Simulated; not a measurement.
# Ce2Pt, PBE: a self-consistent calculation at fixed positions

Program: an electronic-structure code (development build), plane waves with its own PAW datasets. The cell is a known structure type with other elements put in, then strained and with its atoms displaced. It was generated, and needn't be a real material.

## Input

Lengths are in Å, energies in eV and positions fractional. Keys for the starting density, mixing and convergence are left out.

```yaml
crystal:
  lattice:
    - [-0.085027, 3.869528, 0.022334]
    - [3.953742, -0.085027, 0.042069]
    - [1.865112, 1.855488, -6.517849]
  atoms:
    - { symbol: Ce, position: [0.319068, 0.336349, 0.320386] }
    - { symbol: Ce, position: [0.623852, 0.663794, 0.715616] }
    - { symbol: Pt, position: [0.027862, 0.002067, 0.990951] }
kpoints:
  mp_grid: { grid: [5, 5, 3], shift: [0.0, 0.5, 0.0] }
magnetization:
  spin_polarized: false
scf:
  occupations: { method: fermi_dirac }
  lower_state_search: "off"
hamiltonian:
  pseudopotentials: { kind: paw }
  xc: pbe
basis:
  ecutwfc: 420
```

## Result

- Free energy: -25674.9009 eV per cell, -8558.3003 eV per atom (its zero depends on the PAW datasets)
- Energy extrapolated to zero smearing: -25674.6402 eV per cell
- Valence electrons: 42
- k-points at the start of the run: 38
- Spin: not polarised

Electrons near each atom are the smooth valence density's integral over a sphere (radii in Å: Ce 1.40, Pt 1.40). The spheres may overlap, only waves up to 11 Å⁻¹ are summed, and the values aren't ionic charges.

| Atom | Electrons |
|---|---|
| Ce 1 | 9.22 |
| Ce 2 | 9.24 |
| Pt 3 | 16.73 |

Long-wave Fourier components of the smooth valence density, as its integral over the cell times exp(-iG·r), in electrons:

| h k l | d, Å | Re | Im |
|---|---|---|---|
| 0 0 1 | 6.549 | 9.98 | 1.63 |
| 0 1 0 | 3.805 | 6.60 | -0.15 |
| 0 1 1 | 3.760 | 5.04 | 1.48 |
| 1 0 0 | 3.721 | 5.77 | -3.53 |
| 1 0 1 | 3.696 | 5.63 | -2.03 |
| 0 0 2 | 3.274 | 3.69 | 3.22 |
| 0 1 -1 | 2.961 | 19.3 | 0.23 |
| 1 0 -1 | 2.912 | 18.2 | -0.05 |
| 0 1 2 | 2.898 | 18.2 | -0.73 |
| 1 0 2 | 2.877 | 18.4 | -1.02 |
| 1 -1 0 | 2.825 | 18.0 | -0.21 |
| 1 1 1 | 2.705 | 17.1 | -0.79 |
| 1 -1 1 | 2.601 | 6.55 | -1.16 |
| 1 -1 -1 | 2.588 | 7.35 | -2.50 |

This state isn't known to be the ground state.
